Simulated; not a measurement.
# BiTb, r2SCAN: a self-consistent calculation at fixed positions

Program: an electronic-structure code (development build), plane waves with its own PAW datasets. The cell is a known structure type with other elements put in, at an estimated volume. It was generated, and needn't be a real material.

## Input

Lengths are in Å, energies in eV and positions fractional. Keys for the starting density, mixing and convergence are left out.

```yaml
crystal:
  lattice:
    - [0.0, 3.121785, 3.121785]
    - [3.121785, 0.0, 3.121785]
    - [3.121785, 3.121785, 0.0]
  atoms:
    - { symbol: Bi, position: [0.0, 0.0, 0.0] }
    - { symbol: Tb, position: [0.5, 0.5, 0.5] }
kpoints:
  mp_grid: { grid: [5, 5, 5], shift: [0.0, 0.0, 0.0] }
magnetization:
  spin_polarized: false
scf:
  occupations: { method: fermi_dirac, width: 0.0843 }
  lower_state_search: standard
hamiltonian:
  pseudopotentials: { kind: paw }
  xc: r2scan
basis:
  ecutwfc: 500
```

## Result

- Free energy: -22364.4372 eV per cell, -11182.2186 eV per atom (its zero depends on the PAW datasets)
- Energy extrapolated to zero smearing: -22364.4052 eV per cell
- Valence electrons: 34
- k-points at the start of the run: 63 (the crystal's symmetry wasn't imposed)
- Spin: not polarised

Electrons near each atom are the smooth valence density's integral over a sphere (radii in Å: Bi 1.40, Tb 1.40). The spheres may overlap, only waves up to 11 Å⁻¹ are summed, and the values aren't ionic charges.

| Atom | Electrons |
|---|---|
| Bi 1 | 13.15 |
| Tb 2 | 16.78 |

Long-wave Fourier components of the smooth valence density, as its integral over the cell times exp(-iG·r), in electrons:

| h k l | d, Å | Re | Im |
|---|---|---|---|
| 0 0 1 | 3.605 | -3.57 | 0.00 |
| 0 1 0 | 3.605 | -3.56 | 0.00 |
| 1 0 0 | 3.605 | -3.57 | 0.00 |
| 1 1 1 | 3.605 | -3.57 | 0.00 |
| 0 1 1 | 3.122 | 20.2 | 0.00 |
| 1 0 1 | 3.122 | 20.2 | 0.00 |
| 1 1 0 | 3.122 | 20.2 | 0.00 |
| 1 2 1 | 2.207 | 13.8 | 0.00 |
| 2 1 1 | 2.207 | 13.8 | 0.00 |
| 0 1 -1 | 2.207 | 13.8 | 0.00 |
| 1 0 -1 | 2.207 | 13.8 | 0.00 |
| 1 1 2 | 2.207 | 13.8 | 0.00 |
| 1 -1 0 | 2.207 | 13.8 | 0.00 |
| 0 1 2 | 1.883 | -3.32 | 0.00 |

This state isn't known to be the ground state.
